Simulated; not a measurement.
# La3Cu3Ga9, PBE: a self-consistent calculation at fixed positions

Program: an electronic-structure code (development build), plane waves with its own PAW datasets. The cell is a slab in vacuum. It was generated, and needn't be a real material.

## Input

Lengths are in Å, energies in eV and positions fractional. Keys for the starting density, mixing and convergence are left out.

```yaml
crystal:
  lattice:
    - [4.116988, 0.0, 0.0]
    - [1.946735, -5.442662, 0.0]
    - [0.0, 0.0, 19.455846]
  atoms:
    - { symbol: La, position: [0.160615, 0.689674, 0.024331] }
    - { symbol: La, position: [0.235725, 0.433165, 0.220946] }
    - { symbol: La, position: [0.343771, 0.162279, 0.415052] }
    - { symbol: Cu, position: [0.576649, 0.775682, 0.148936] }
    - { symbol: Cu, position: [0.687994, 0.487077, 0.338272] }
    - { symbol: Cu, position: [0.789551, 0.227655, 0.538248] }
    - { symbol: Ga, position: [0.971359, 0.994756, 0.173655] }
    - { symbol: Ga, position: [0.072596, 0.751004, 0.367981] }
    - { symbol: Ga, position: [0.161841, 0.47231, 0.563785] }
    - { symbol: Ga, position: [0.421718, 0.14566, 0.074656] }
    - { symbol: Ga, position: [0.530848, 0.863071, 0.267985] }
    - { symbol: Ga, position: [0.624835, 0.595742, 0.467502] }
    - { symbol: Ga, position: [0.807059, 0.355045, 0.096072] }
    - { symbol: Ga, position: [0.895803, 0.089761, 0.294685] }
    - { symbol: Ga, position: [0.991535, 0.843264, 0.493979] }
kpoints:
  mp_grid: { grid: [5, 4, 1], shift: [0.0, 0.5, 0.0] }
magnetization:
  spin_polarized: false
scf:
  occupations: { method: fermi_dirac }
  lower_state_search: "off"
hamiltonian:
  pseudopotentials: { kind: paw }
  xc: pbe
basis:
  ecutwfc: 420
```

## Result

- Free energy: -72675.8873 eV per cell, -4845.0592 eV per atom (its zero depends on the PAW datasets)
- Energy extrapolated to zero smearing: -72675.7876 eV per cell
- Valence electrons: 207
- k-points at the start of the run: 10
- Spin: not polarised

Electrons near each atom are the smooth valence density's integral over a sphere (radii in Å: La 1.40, Cu 1.40, Ga 1.40). The spheres may overlap, only waves up to 11 Å⁻¹ are summed, and the values aren't ionic charges.

| Atom | Electrons |
|---|---|
| La 1 | 8.20 |
| La 2 | 8.35 |
| La 3 | 8.33 |
| Cu 4 | 18.85 |
| Cu 5 | 18.81 |
| Cu 6 | 18.63 |
| Ga 7 | 12.37 |
| Ga 8 | 12.31 |
| Ga 9 | 11.98 |
| Ga 10 | 12.26 |
| Ga 11 | 12.39 |
| Ga 12 | 12.25 |
| Ga 13 | 12.42 |
| Ga 14 | 12.62 |
| Ga 15 | 12.43 |

Long-wave Fourier components of the smooth valence density, as its integral over the cell times exp(-iG·r), in electrons:

| h k l | d, Å | Re | Im |
|---|---|---|---|
| 0 0 1 | 19.456 | -36.8 | -102 |
| 0 0 2 | 9.728 | 20.9 | -20.8 |
| 0 0 3 | 6.485 | -25.1 | -7.95 |
| 0 1 0 | 5.443 | -3.70 | 5.99 |
| 0 1 1 | 5.241 | 32.2 | -6.98 |
| 0 1 -1 | 5.241 | 0.14 | 13.4 |
| 0 0 4 | 4.864 | -0.49 | -37.1 |
| 0 1 2 | 4.750 | -28.5 | -21.6 |
| 0 1 -2 | 4.750 | -1.87 | -3.06 |
| 0 1 3 | 4.169 | -5.42 | -0.59 |
| 0 1 -3 | 4.169 | -21.0 | -7.73 |
| 0 0 5 | 3.891 | -30.0 | 31.5 |
| 1 0 0 | 3.877 | 4.17 | 32.0 |
| 1 1 0 | 3.824 | 21.4 | -11.5 |

This state isn't known to be the ground state.
